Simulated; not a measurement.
# Tb4Tl2, PBE: a self-consistent calculation at fixed positions

Program: an electronic-structure code (development build), plane waves with its own PAW datasets. The cell matches entry 1540876 of the Crystallography Open Database, at 1.007 times its volume per atom.

## Input

Lengths are in Å, energies in eV and positions fractional. Keys for the starting density, mixing and convergence are left out.

```yaml
crystal:
  lattice:
    - [5.3749103, 0.0, 0.0]
    - [-2.68745515, 4.65481065, 0.0]
    - [0.0, 0.0, 6.67904277]
  atoms:
    - { symbol: Tb, position: [0.3333, 0.6667, 0.75], spin: 6.0 }
    - { symbol: Tb, position: [0.6666, 0.3333, 0.25], spin: -6.0 }
    - { symbol: Tl, position: [0.3333, 0.6667, 0.25] }
    - { symbol: Tl, position: [0.6666, 0.3333, 0.75] }
    - { symbol: Tb, position: [0.0, 0.0, 0.0], spin: 6.0 }
    - { symbol: Tb, position: [0.0, 0.0, 0.5], spin: -6.0 }
kpoints:
  mp_grid: { grid: [4, 4, 3], shift: [0.0, 0.0, 0.5] }
magnetization:
  spin_polarized: true
scf:
  occupations: { method: fermi_dirac }
hamiltonian:
  pseudopotentials: { kind: paw }
  xc: pbe
basis:
  ecutwfc: 420
```

## Result

- Free energy: -62665.1906 eV per cell, -10444.1984 eV per atom (its zero depends on the PAW datasets)
- Energy extrapolated to zero smearing: -62664.7787 eV per cell
- Valence electrons: 102
- k-points at the start of the run: 26
- Spin: collinear
- Total spin moment of the cell: about 0.0 μB

Electrons near each atom are the smooth valence density's integral over a sphere (radii in Å: Tb 1.40, Tl 1.40). The spheres may overlap, only waves up to 11 Å⁻¹ are summed, and the values aren't ionic charges. The spin moments are the program's own, from other spheres that don't overlap.

| Atom | Electrons | Spin moment, μB |
|---|---|---|
| Tb 1 | 16.78 | 5.84 |
| Tb 2 | 16.78 | -5.83 |
| Tl 3 | 11.46 | 0.00 |
| Tl 4 | 11.46 | 0.00 |
| Tb 5 | 16.76 | 5.91 |
| Tb 6 | 16.76 | -5.91 |

Long-wave Fourier components of the smooth valence density, as its integral over the cell times exp(-iG·r), in electrons:

| h k l | d, Å | Re | Im |
|---|---|---|---|
| 0 1 0 | 4.655 | 5.09 | 0.00 |
| 1 0 0 | 4.655 | 5.08 | -0.01 |
| 1 -1 0 | 4.655 | 5.08 | -0.01 |
| 0 1 1 | 3.819 | -8.38 | 0.01 |
| 0 1 -1 | 3.819 | 8.38 | 0.01 |
| 1 0 1 | 3.819 | 8.38 | 0.00 |
| 1 0 -1 | 3.819 | -8.38 | -0.01 |
| 1 -1 1 | 3.819 | -8.38 | 0.00 |
| 1 -1 -1 | 3.819 | 8.38 | 0.01 |
| 0 0 2 | 3.340 | -15.6 | 0.01 |
| 0 1 2 | 2.713 | 37.8 | 0.00 |
| 0 1 -2 | 2.713 | 37.8 | 0.00 |
| 1 0 2 | 2.713 | 37.8 | 0.00 |
| 1 0 -2 | 2.713 | 37.9 | 0.01 |

This state isn't known to be the ground state. An open f shell has many self-consistent states, and a run often ends in a higher one.
